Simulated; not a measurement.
# Cr2B8As2, r2SCAN: a self-consistent calculation at fixed positions

Program: an electronic-structure code (development build), plane waves with its own PAW datasets. The cell is a known structure type with other elements put in, at an estimated volume. It was generated, and needn't be a real material.

## Input

Lengths are in Å, energies in eV and positions fractional. Keys for the starting density, mixing and convergence are left out.

```yaml
crystal:
  lattice:
    - [4.343346, 2.898227, 0.0]
    - [4.343346, -2.898227, 0.0]
    - [0.160957, 0.0, -4.903654]
  atoms:
    - { symbol: Cr, position: [0.5095, 0.4905, 0.0] }
    - { symbol: B, position: [0.8878, 0.3728, 0.8548] }
    - { symbol: B, position: [0.6272, 0.1122, 0.1452] }
    - { symbol: B, position: [0.3656, 0.8468, 0.8066] }
    - { symbol: B, position: [0.1532, 0.6344, 0.1934] }
    - { symbol: B, position: [0.6595, 0.6099, 0.3007] }
    - { symbol: B, position: [0.3901, 0.3405, 0.6993] }
    - { symbol: Cr, position: [0.0, 0.0, 0.0] }
    - { symbol: As, position: [0.5559, 0.0383, 0.8345] }
    - { symbol: As, position: [0.9617, 0.4441, 0.1655] }
    - { symbol: B, position: [0.1251, 0.1419, 0.2993] }
    - { symbol: B, position: [0.8581, 0.8749, 0.7007] }
kpoints:
  mp_grid: { grid: [4, 4, 4], shift: [0.0, 0.0, 0.5] }
magnetization:
  spin_polarized: false
scf:
  occupations: { method: fermi_dirac, width: 0.0208 }
  lower_state_search: "off"
hamiltonian:
  pseudopotentials: { kind: paw }
  xc: r2scan
basis:
  ecutwfc: 500
```

## Result

- Free energy: -17709.0976 eV per cell, -1475.7581 eV per atom (its zero depends on the PAW datasets)
- Energy extrapolated to zero smearing: -17709.0921 eV per cell
- Valence electrons: 82
- k-points at the start of the run: 20
- Spin: not polarised

Electrons near each atom are the smooth valence density's integral over a sphere (radii in Å: Cr 1.40, B 1.15, As 1.40). The spheres may overlap, only waves up to 11 Å⁻¹ are summed, and the values aren't ionic charges.

| Atom | Electrons |
|---|---|
| Cr 1 | 15.16 |
| B 2 | 3.51 |
| B 3 | 3.51 |
| B 4 | 3.43 |
| B 5 | 3.43 |
| B 6 | 3.38 |
| B 7 | 3.38 |
| Cr 8 | 15.19 |
| As 9 | 16.66 |
| As 10 | 16.66 |
| B 11 | 3.41 |
| B 12 | 3.41 |

Long-wave Fourier components of the smooth valence density, as its integral over the cell times exp(-iG·r), in electrons:

| h k l | d, Å | Re | Im |
|---|---|---|---|
| 0 0 1 | 4.904 | 38.2 | 0.00 |
| 0 1 0 | 4.821 | 0.42 | -8.16 |
| 1 0 0 | 4.821 | 0.42 | 8.16 |
| 1 1 0 | 4.341 | 2.58 | 0.00 |
| 0 1 1 | 3.470 | -0.83 | 14.4 |
| 1 0 1 | 3.470 | -0.83 | -14.4 |
| 0 1 -1 | 3.407 | 1.24 | -22.5 |
| 1 0 -1 | 3.407 | 1.24 | 22.5 |
| 1 1 1 | 3.305 | 0.71 | 0.00 |
| 1 1 -1 | 3.199 | 22.0 | 0.00 |
| 1 -1 0 | 2.898 | -1.38 | 1.14 |
| 1 2 0 | 2.589 | -0.79 | 14.8 |
| 2 1 0 | 2.589 | -0.79 | -14.8 |
| 1 -1 1 | 2.495 | 4.47 | 0.34 |

This state isn't known to be the ground state.
